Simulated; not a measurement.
# B5Cd3Ca2, HSE06: a self-consistent calculation at fixed positions

Program: an electronic-structure code (development build), plane waves with its own PAW datasets. The cell is a known structure type with other elements put in, at an estimated volume. It was generated, and needn't be a real material.

## Input

Lengths are in Å, energies in eV and positions fractional. Keys for the starting density, mixing and convergence are left out.

```yaml
crystal:
  lattice:
    - [0.0, 4.331875, 0.0]
    - [0.607261, -2.165938, 5.531224]
    - [7.08349, -2.165938, 0.0]
  atoms:
    - { symbol: B, position: [0.39, 0.99, 0.29] }
    - { symbol: B, position: [0.11, 0.01, 0.71] }
    - { symbol: B, position: [0.487, 0.0, 0.894] }
    - { symbol: B, position: [0.593, 0.0, 0.106] }
    - { symbol: B, position: [0.69, 0.5, 0.5] }
    - { symbol: Cd, position: [0.8694, 0.8659, 0.4025] }
    - { symbol: Cd, position: [0.601, 0.1341, 0.5975] }
    - { symbol: Cd, position: [0.0, 0.0, 0.0] }
    - { symbol: Ca, position: [0.0541, 0.4424, 0.2398] }
    - { symbol: Ca, position: [0.3719, 0.5576, 0.7602] }
kpoints:
  mp_grid: { grid: [3, 2, 2], shift: [0, 0, 0] }
magnetization:
  spin_polarized: false
scf:
  occupations: { method: methfessel_paxton, width: 0.1861 }
hamiltonian:
  pseudopotentials: { kind: paw }
  xc: hse06
basis:
  ecutwfc: 420
```

## Result

The hybrid ran on the mesh above. Its free energy and density were then corrected to a 5×3×3 mesh, by adding the change that a PBE run showed between the two meshes.

- Free energy: -29181.3161 eV per cell, -2918.1316 eV per atom (its zero depends on the PAW datasets)
- Valence electrons: 95
- k-points at the start of the run: 8
- Spin: not polarised

Electrons near each atom are the smooth valence density's integral over a sphere (radii in Å: B 1.15, Cd 1.40, Ca 1.40). The spheres may overlap, only waves up to 11 Å⁻¹ are summed, and the values aren't ionic charges.

| Atom | Electrons |
|---|---|
| B 1 | 2.68 |
| B 2 | 2.68 |
| B 3 | 3.29 |
| B 4 | 3.28 |
| B 5 | 2.65 |
| Cd 6 | 19.17 |
| Cd 7 | 19.17 |
| Cd 8 | 19.21 |
| Ca 9 | 8.37 |
| Ca 10 | 8.36 |

Long-wave Fourier components of the smooth valence density, as its integral over the cell times exp(-iG·r), in electrons:

| h k l | d, Å | Re | Im |
|---|---|---|---|
| 0 0 1 | 7.041 | -10.6 | 0.00 |
| 0 1 0 | 5.531 | 33.0 | 0.00 |
| 0 1 1 | 4.600 | 11.7 | 0.00 |
| 0 1 -1 | 4.136 | -6.85 | -0.01 |
| 1 -1 -1 | 3.919 | 11.0 | 13.8 |
| 1 0 0 | 3.919 | 11.0 | 13.8 |
| 1 0 -1 | 3.837 | 10.5 | 3.74 |
| 1 -1 0 | 3.837 | 10.5 | 3.75 |
| 0 0 2 | 3.521 | 11.8 | 0.00 |
| 0 1 2 | 3.129 | 7.38 | 0.00 |
| 1 -1 -2 | 3.121 | 17.5 | -34.7 |
| 1 0 1 | 3.121 | 17.5 | -34.7 |
| 1 0 -2 | 3.001 | 10.9 | -1.62 |
| 1 -1 1 | 3.001 | 10.9 | -1.63 |

This state isn't known to be the ground state.
